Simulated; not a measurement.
# MnNiF5, LDA with spin-orbit coupling: a self-consistent calculation at fixed positions

Program: an electronic-structure code (development build), plane waves with its own PAW datasets. The cell is a known structure type with other elements put in, at an estimated volume. It was generated, and needn't be a real material.

## Input

Lengths are in Å, energies in eV and positions fractional. Keys for the starting density, mixing and convergence are left out.

```yaml
crystal:
  lattice:
    - [0.0, 0.0, 3.50975501]
    - [3.66470147, -3.05996081, 1.754878]
    - [3.66470147, 3.05996081, -1.754878]
  atoms:
    - { symbol: Mn, position: [0.0, 0.0, 0.0], spin: 4.5, spin_axis: [0.01645, 0.95937, 0.28167] }
    - { symbol: Ni, position: [0.0, 0.5, 0.5], spin: 2, spin_axis: [0.01645, 0.95937, 0.28167] }
    - { symbol: F, position: [0.0, 0.742, 0.742] }
    - { symbol: F, position: [0.0, 0.258, 0.258] }
    - { symbol: F, position: [0.5, 0.5, 0.5] }
    - { symbol: F, position: [0.709, 0.791, 0.209] }
    - { symbol: F, position: [0.291, 0.209, 0.791] }
kpoints:
  mp_grid: { grid: [6, 4, 4], shift: [0.0, 0.5, 0.5] }
magnetization:
  noncollinear: true
  spin_orbit: true
scf:
  occupations: { method: fermi_dirac }
hamiltonian:
  pseudopotentials: { kind: paw_fr }
  xc: lda
basis:
  ecutwfc: 420
```

## Result

- Free energy: -13582.4390 eV per cell, -1940.3484 eV per atom (its zero depends on the PAW datasets)
- Energy extrapolated to zero smearing: -13582.4077 eV per cell
- Valence electrons: 68
- k-points at the start of the run: 48
- Spin: spinor wavefunctions
- Total spin moment of the cell: about (0.1, 5.2, 1.5) μB

Electrons near each atom are the smooth valence density's integral over a sphere (radii in Å: Mn 1.40, Ni 1.38, F 0.96). The spheres may overlap, only waves up to 11 Å⁻¹ are summed, and the values aren't ionic charges. The spin moments are the program's own, under a smooth weight round each atom that overlaps its neighbours', so an atom can show some of a neighbour's spin and they needn't add up to the total.

| Atom | Electrons | Spin moment (x, y, z), μB |
|---|---|---|
| Mn 1 | 14.42 | 0.07, 3.81, 1.12 |
| Ni 2 | 20.13 | 0.01, 0.72, 0.21 |
| F 3 | 6.76 | 0.01, 0.36, 0.10 |
| F 4 | 6.76 | 0.01, 0.36, 0.10 |
| F 5 | 6.82 | 0.00, 0.13, 0.04 |
| F 6 | 6.74 | 0.01, 0.30, 0.09 |
| F 7 | 6.74 | 0.01, 0.30, 0.09 |

Long-wave Fourier components of the smooth valence density, as its integral over the cell times exp(-iG·r), in electrons:

| h k l | d, Å | Re | Im |
|---|---|---|---|
| 0 0 1 | 4.698 | -6.96 | 0.00 |
| 0 1 0 | 4.698 | -6.96 | 0.00 |
| 0 1 1 | 3.665 | 31.6 | 0.00 |
| 1 0 -1 | 3.166 | -9.29 | 0.00 |
| 1 1 0 | 3.166 | -9.29 | 0.00 |
| 0 1 -1 | 3.060 | 30.8 | 0.00 |
| 1 1 -1 | 3.045 | 26.4 | 0.00 |
| 1 0 0 | 3.045 | 26.4 | 0.00 |
| 0 0 2 | 2.349 | 7.84 | 0.00 |
| 0 2 0 | 2.349 | 7.84 | 0.00 |
| 1 0 -2 | 2.342 | 4.27 | 0.00 |
| 1 2 0 | 2.342 | 4.27 | 0.00 |
| 1 1 1 | 2.342 | 4.27 | 0.00 |
| 1 -1 -1 | 2.342 | 4.27 | 0.00 |

This state isn't known to be the ground state.
